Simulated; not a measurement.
# CsO2, r2SCAN: a self-consistent calculation at fixed positions

Program: an electronic-structure code (development build), plane waves with its own PAW datasets. The cell is a known structure type with other elements put in, at an estimated volume. It was generated, and needn't be a real material.

## Input

Lengths are in Å, energies in eV and positions fractional. Keys for the starting density, mixing and convergence are left out.

```yaml
crystal:
  lattice:
    - [0.0, 3.984167, 0.0]
    - [3.984167, 0.0, 0.0]
    - [1.992083, 1.992083, -3.565356]
  atoms:
    - { symbol: Cs, position: [0.0, 0.0, 0.0] }
    - { symbol: O, position: [0.609, 0.609, 0.782] }
    - { symbol: O, position: [0.391, 0.391, 0.218] }
kpoints:
  mp_grid: { grid: [5, 5, 5], shift: [0.0, 0.0, 0.5] }
magnetization:
  spin_polarized: false
scf:
  occupations: { method: fermi_dirac }
  lower_state_search: "off"
hamiltonian:
  pseudopotentials: { kind: paw }
  xc: r2scan
basis:
  ecutwfc: 500
```

## Result

- Free energy: -6819.4202 eV per cell, -2273.1401 eV per atom (its zero depends on the PAW datasets)
- Energy extrapolated to zero smearing: -6819.3392 eV per cell
- Valence electrons: 21
- k-points at the start of the run: 18
- Spin: not polarised

Electrons near each atom are the smooth valence density's integral over a sphere (radii in Å: Cs 1.40, O 0.95). The spheres may overlap, only waves up to 11 Å⁻¹ are summed, and the values aren't ionic charges.

| Atom | Electrons |
|---|---|
| Cs 1 | 6.76 |
| O 2 | 5.45 |
| O 3 | 5.45 |

Long-wave Fourier components of the smooth valence density, as its integral over the cell times exp(-iG·r), in electrons:

| h k l | d, Å | Re | Im |
|---|---|---|---|
| 0 0 1 | 3.565 | 5.88 | 0.00 |
| 0 1 1 | 3.478 | -3.39 | 0.00 |
| 1 0 1 | 3.478 | -3.39 | 0.00 |
| 0 1 0 | 3.478 | -3.39 | 0.00 |
| 1 0 0 | 3.478 | -3.39 | 0.00 |
| 1 1 1 | 2.817 | 10.8 | 0.00 |
| 1 -1 0 | 2.817 | 10.8 | 0.00 |
| 1 1 0 | 2.210 | 2.38 | 0.00 |
| 1 1 2 | 2.210 | 2.38 | 0.00 |
| 1 -1 1 | 2.210 | 2.38 | 0.00 |
| 1 -1 -1 | 2.210 | 2.38 | 0.00 |
| 0 1 -1 | 2.041 | 3.73 | 0.00 |
| 1 0 -1 | 2.041 | 3.73 | 0.00 |
| 0 1 2 | 2.041 | 3.73 | 0.00 |

This state isn't known to be the ground state.
